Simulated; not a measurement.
# VRu, a composed functional: a self-consistent calculation at fixed positions

Program: an electronic-structure code (development build), plane waves with its own PAW datasets. The cell matches entry 1528182 of the Crystallography Open Database, at 1.002 times its volume per atom.

## Input

Lengths are in Å, energies in eV and positions fractional. Keys for the starting density, mixing and convergence are left out.

```yaml
crystal:
  lattice:
    - [2.945835, 0.0, 0.0]
    - [0.0, 2.945835, 0.0]
    - [0.0, 0.0, 3.127948]
  atoms:
    - { symbol: V, position: [0.5, 0.5, 0.5] }
    - { symbol: Ru, position: [0.0, 0.0, 0.0] }
kpoints:
  mp_grid: { grid: [6, 6, 6], shift: [0.0, 0.0, 0.0] }
magnetization:
  spin_polarized: false
scf:
  occupations: { method: tetrahedron }
  lower_state_search: "off"
hamiltonian:
  pseudopotentials: { kind: paw }
  xc:
    exchange: { pbe: { weight: 1.0, kappa: 1.193, mu: 0.2437 } }
    correlation: pbesol
basis:
  ecutwfc: 420
```

## Result

- Free energy: -8837.1835 eV per cell, -4418.5918 eV per atom (its zero depends on the PAW datasets)
- Valence electrons: 29
- k-points at the start of the run: 40
- Spin: not polarised

Electrons near each atom are the smooth valence density's integral over a sphere (radii in Å: V 1.40, Ru 1.40). The spheres may overlap, only waves up to 11 Å⁻¹ are summed, and the values aren't ionic charges.

| Atom | Electrons |
|---|---|
| V 1 | 12.53 |
| Ru 2 | 15.39 |

Long-wave Fourier components of the smooth valence density, as its integral over the cell times exp(-iG·r), in electrons:

| h k l | d, Å | Re | Im |
|---|---|---|---|
| 0 0 1 | 3.128 | 1.44 | 0.00 |
| 0 1 0 | 2.946 | 1.27 | 0.00 |
| 1 0 0 | 2.946 | 1.27 | 0.00 |
| 0 1 1 | 2.144 | 12.5 | 0.00 |
| 0 1 -1 | 2.144 | 12.5 | 0.00 |
| 1 0 1 | 2.144 | 12.5 | 0.00 |
| 1 0 -1 | 2.144 | 12.5 | 0.00 |
| 1 1 0 | 2.083 | 12.0 | 0.00 |
| 1 -1 0 | 2.083 | 12.0 | 0.00 |
| 1 1 1 | 1.734 | -0.32 | 0.00 |
| 1 1 -1 | 1.734 | -0.32 | 0.00 |
| 1 -1 1 | 1.734 | -0.32 | 0.00 |
| 1 -1 -1 | 1.734 | -0.32 | 0.00 |
| 0 0 2 | 1.564 | 7.42 | 0.00 |

This state isn't known to be the ground state.
